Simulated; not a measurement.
# BaCaCo4N8, PBEsol: a self-consistent calculation at fixed positions

Program: an electronic-structure code (development build), plane waves with its own PAW datasets. The cell is a known structure type with other elements put in, at an estimated volume. It was generated, and needn't be a real material.

## Input

Lengths are in Å, energies in eV and positions fractional. Keys for the starting density, mixing and convergence are left out.

```yaml
crystal:
  lattice:
    - [5.414719, 0.0, 0.0]
    - [-2.70736, 4.689285, 0.0]
    - [0.0, 0.0, 7.713997]
  atoms:
    - { symbol: Ba, position: [0.0, 0.0, 0.0] }
    - { symbol: Ca, position: [0.0, 0.0, 0.5] }
    - { symbol: Co, position: [0.3333, 0.6667, 0.2364] }
    - { symbol: Co, position: [0.3333, 0.6667, 0.7636] }
    - { symbol: Co, position: [0.6667, 0.3333, 0.7636] }
    - { symbol: Co, position: [0.6667, 0.3333, 0.2364] }
    - { symbol: "N", position: [0.3333, 0.6667, 0.0] }
    - { symbol: "N", position: [0.6667, 0.3333, 0.0] }
    - { symbol: "N", position: [0.3297, 0.0, 0.3092] }
    - { symbol: "N", position: [0.0, 0.3297, 0.3092] }
    - { symbol: "N", position: [0.6703, 0.6703, 0.3092] }
    - { symbol: "N", position: [0.0, 0.6703, 0.6908] }
    - { symbol: "N", position: [0.6703, 0.0, 0.6908] }
    - { symbol: "N", position: [0.3297, 0.3297, 0.6908] }
kpoints:
  mp_grid: { grid: [4, 4, 3], shift: [0.0, 0.0, 0.0] }
magnetization:
  spin_polarized: false
scf:
  occupations: { method: fermi_dirac, width: 0.1239 }
  lower_state_search: "off"
hamiltonian:
  pseudopotentials: { kind: paw }
  xc: pbesol
basis:
  ecutwfc: 420
```

## Result

- Free energy: -31052.0466 eV per cell, -2218.0033 eV per atom (its zero depends on the PAW datasets)
- Energy extrapolated to zero smearing: -31051.7376 eV per cell
- Valence electrons: 128
- k-points at the start of the run: 17
- Spin: not polarised

Electrons near each atom are the smooth valence density's integral over a sphere (radii in Å: Ba 1.40, Ca 1.40, Co 1.39, N 1.02). The spheres may overlap, only waves up to 11 Å⁻¹ are summed, and the values aren't ionic charges.

| Atom | Electrons |
|---|---|
| Ba 1 | 7.34 |
| Ca 2 | 8.81 |
| Co 3 | 17.50 |
| Co 4 | 17.50 |
| Co 5 | 17.50 |
| Co 6 | 17.50 |
| N 7 | 4.69 |
| N 8 | 4.69 |
| N 9 | 4.64 |
| N 10 | 4.64 |
| N 11 | 4.64 |
| N 12 | 4.64 |
| N 13 | 4.64 |
| N 14 | 4.64 |

Long-wave Fourier components of the smooth valence density, as its integral over the cell times exp(-iG·r), in electrons:

| h k l | d, Å | Re | Im |
|---|---|---|---|
| 0 0 1 | 7.714 | 3.88 | 0.00 |
| 1 -1 0 | 4.689 | -19.6 | 0.00 |
| 0 1 0 | 4.689 | -19.6 | 0.00 |
| 1 0 0 | 4.689 | -19.6 | 0.00 |
| 1 -1 1 | 4.007 | -8.25 | 0.00 |
| 1 -1 -1 | 4.007 | -8.25 | 0.00 |
| 0 1 1 | 4.007 | -8.24 | 0.00 |
| 0 1 -1 | 4.007 | -8.24 | 0.00 |
| 1 0 1 | 4.007 | -8.24 | 0.00 |
| 1 0 -1 | 4.007 | -8.24 | 0.00 |
| 0 0 2 | 3.857 | -52.2 | 0.00 |
| 1 -1 2 | 2.979 | 29.8 | 0.00 |
| 1 -1 -2 | 2.979 | 29.8 | 0.00 |
| 0 1 2 | 2.979 | 29.8 | 0.00 |

This state isn't known to be the ground state.
